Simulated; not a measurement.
# Te4Co2InGe4, a composed functional +U: a self-consistent calculation at fixed positions

Program: an electronic-structure code (development build), plane waves with its own PAW datasets. The cell is a known structure type with other elements put in, then strained and with its atoms displaced. It was generated, and needn't be a real material.

## Input

Lengths are in Å, energies in eV and positions fractional. Keys for the starting density, mixing and convergence are left out.

```yaml
crystal:
  lattice:
    - [0.040482, 4.360223, -0.018773]
    - [7.912029, -2.105727, -0.014021]
    - [2.197575, 0.05039, -7.009533]
  atoms:
    - { symbol: Te, position: [0.350316, 0.689141, 0.948844] }
    - { symbol: Te, position: [0.623438, 0.295257, 0.059919] }
    - { symbol: Te, position: [0.582392, 0.179496, 0.62082] }
    - { symbol: Te, position: [0.424473, 0.782167, 0.390992] }
    - { symbol: Co, position: [0.208978, 0.420173, 0.361144] }
    - { symbol: Co, position: [0.817663, 0.581438, 0.625294] }
    - { symbol: In, position: [0.949392, 0.979307, 0.988147] }
    - { symbol: Ge, position: [0.078579, 0.101349, 0.357162] }
    - { symbol: Ge, position: [0.964845, 0.866698, 0.668704] }
    - { symbol: Ge, position: [0.170514, 0.394376, 0.70882] }
    - { symbol: Ge, position: [0.767628, 0.558032, 0.269433] }
kpoints:
  mp_grid: { grid: [4, 3, 3], shift: [0.0, 0.5, 0.5] }
magnetization:
  spin_polarized: false
scf:
  occupations: { method: fermi_dirac }
  lower_state_search: "off"
hamiltonian:
  pseudopotentials: { kind: paw }
  xc:
    exchange: { pbe: { weight: 1.0, kappa: 0.875, mu: 0.2451 } }
    correlation: pbe
  hubbard:
    projectors: all-electron-ortho-atomic
    sites: [{ species: Te, l: p, u_eff: 4.65 }]
basis:
  ecutwfc: 420
```

## Result

- Free energy: -61126.7771 eV per cell, -5556.9797 eV per atom (its zero depends on the PAW datasets)
- Energy extrapolated to zero smearing: -61126.6171 eV per cell
- Valence electrons: 167
- k-points at the start of the run: 19
- Spin: not polarised

Electrons near each atom are the smooth valence density's integral over a sphere (radii in Å: Te 1.40, Co 1.39, In 1.40, Ge 1.40). The spheres may overlap, only waves up to 11 Å⁻¹ are summed, and the values aren't ionic charges.

| Atom | Electrons |
|---|---|
| Te 1 | 14.10 |
| Te 2 | 14.06 |
| Te 3 | 14.12 |
| Te 4 | 14.09 |
| Co 5 | 16.53 |
| Co 6 | 16.44 |
| In 7 | 11.34 |
| Ge 8 | 12.70 |
| Ge 9 | 12.86 |
| Ge 10 | 12.75 |
| Ge 11 | 12.81 |

Eigenvalues of the Hubbard occupation matrices (for one spin):

- Te 1 5p: 0.62 0.68 0.79
- Te 2 5p: 0.63 0.72 0.75
- Te 3 5p: 0.61 0.68 0.75
- Te 4 5p: 0.65 0.67 0.77

Long-wave Fourier components of the smooth valence density, as its integral over the cell times exp(-iG·r), in electrons:

| h k l | d, Å | Re | Im |
|---|---|---|---|
| 0 1 0 | 7.561 | -20.2 | 0.86 |
| 0 0 1 | 7.003 | -23.7 | 0.82 |
| 0 1 1 | 6.145 | 2.89 | 6.05 |
| 0 1 -1 | 4.505 | 13.0 | -4.12 |
| 1 0 0 | 4.206 | 9.73 | -0.26 |
| 1 -1 0 | 4.172 | 9.86 | -1.21 |
| 0 2 1 | 3.848 | -11.7 | -2.65 |
| 0 2 0 | 3.781 | 1.13 | -0.11 |
| 1 0 1 | 3.762 | -16.4 | 12.2 |
| 1 -1 -1 | 3.709 | -13.8 | 5.56 |
| 0 1 2 | 3.621 | 5.37 | 6.05 |
| 0 0 2 | 3.501 | -1.87 | -1.40 |
| 1 -1 1 | 3.471 | 4.58 | -3.19 |
| 1 0 -1 | 3.467 | -2.36 | -3.65 |

This state isn't known to be the ground state.
